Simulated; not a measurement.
# As4S8Na4, PBE: a self-consistent calculation at fixed positions

Program: an electronic-structure code (development build), plane waves with its own PAW datasets. The cell is strained, with displaced atoms. It was generated, and needn't be a real material.

## Input

Lengths are in Å, energies in eV and positions fractional. Keys for the starting density, mixing and convergence are left out.

```yaml
crystal:
  lattice:
    - [5.819255, 0.013945, 0.043351]
    - [0.026871, 11.205549, -0.032699]
    - [-0.24392, -0.016819, 5.580392]
  atoms:
    - { symbol: As, position: [0.454653, 0.138512, 0.768984] }
    - { symbol: As, position: [0.535874, 0.634932, 0.722231] }
    - { symbol: As, position: [0.532929, 0.862536, 0.227981] }
    - { symbol: As, position: [0.471357, 0.363893, 0.295321] }
    - { symbol: S, position: [0.523126, 0.161145, 0.340336] }
    - { symbol: S, position: [0.496733, 0.664719, 0.101809] }
    - { symbol: S, position: [0.473006, 0.84683, 0.60393] }
    - { symbol: S, position: [0.524758, 0.343221, 0.872117] }
    - { symbol: Na, position: [0.020574, 0.120862, 0.275742] }
    - { symbol: Na, position: [0.026618, 0.621044, 0.233082] }
    - { symbol: Na, position: [7.2e-05, 0.870499, 0.71736] }
    - { symbol: Na, position: [0.999775, 0.369759, 0.758398] }
    - { symbol: S, position: [0.10922, 0.377303, 0.262416] }
    - { symbol: S, position: [0.9151, 0.870525, 0.251006] }
    - { symbol: S, position: [0.924857, 0.619976, 0.721528] }
    - { symbol: S, position: [0.072873, 0.129201, 0.774521] }
kpoints:
  mp_grid: { grid: [3, 2, 3], shift: [0.5, 0.0, 0.0] }
magnetization:
  spin_polarized: false
scf:
  occupations: { method: fermi_dirac }
  lower_state_search: "off"
hamiltonian:
  pseudopotentials: { kind: paw }
  xc: pbe
basis:
  ecutwfc: 420
```

## Result

- Free energy: -32595.5668 eV per cell, -2037.2229 eV per atom (its zero depends on the PAW datasets)
- Energy extrapolated to zero smearing: -32595.5651 eV per cell
- Valence electrons: 144
- k-points at the start of the run: 10
- Spin: not polarised

Electrons near each atom are the smooth valence density's integral over a sphere (radii in Å: As 1.40, S 1.32, Na 1.40). The spheres may overlap, only waves up to 11 Å⁻¹ are summed, and the values aren't ionic charges.

| Atom | Electrons |
|---|---|
| As 1 | 13.93 |
| As 2 | 14.07 |
| As 3 | 14.24 |
| As 4 | 14.16 |
| S 5 | 5.31 |
| S 6 | 5.46 |
| S 7 | 5.41 |
| S 8 | 5.29 |
| Na 9 | 8.28 |
| Na 10 | 8.28 |
| Na 11 | 8.30 |
| Na 12 | 8.30 |
| S 13 | 5.46 |
| S 14 | 5.38 |
| S 15 | 5.33 |
| S 16 | 5.36 |

Long-wave Fourier components of the smooth valence density, as the integral over the cell of the density times exp(-iG·r), in electrons:

| h k l | d, Å | Re | Im |
|---|---|---|---|
| 0 1 0 | 11.205 | -0.49 | -0.23 |
| 1 0 0 | 5.816 | -21.2 | -2.77 |
| 0 2 0 | 5.603 | -15.7 | 0.43 |
| 0 0 1 | 5.582 | -3.95 | -0.34 |
| 1 1 0 | 5.171 | -12.8 | -0.23 |
| 1 -1 0 | 5.152 | 13.6 | -0.64 |
| 0 1 -1 | 5.008 | -3.24 | 1.27 |
| 0 1 1 | 4.985 | -1.80 | -1.34 |
| 1 0 -1 | 4.102 | 0.99 | -0.92 |
| 1 2 0 | 4.044 | 10.5 | -1.21 |
| 1 -2 0 | 4.026 | 14.6 | 0.88 |
| 0 2 -1 | 3.966 | -21.8 | -2.27 |
| 1 0 1 | 3.956 | -1.52 | 1.30 |
| 0 2 1 | 3.943 | 21.0 | -4.05 |

This state isn't known to be the ground state.
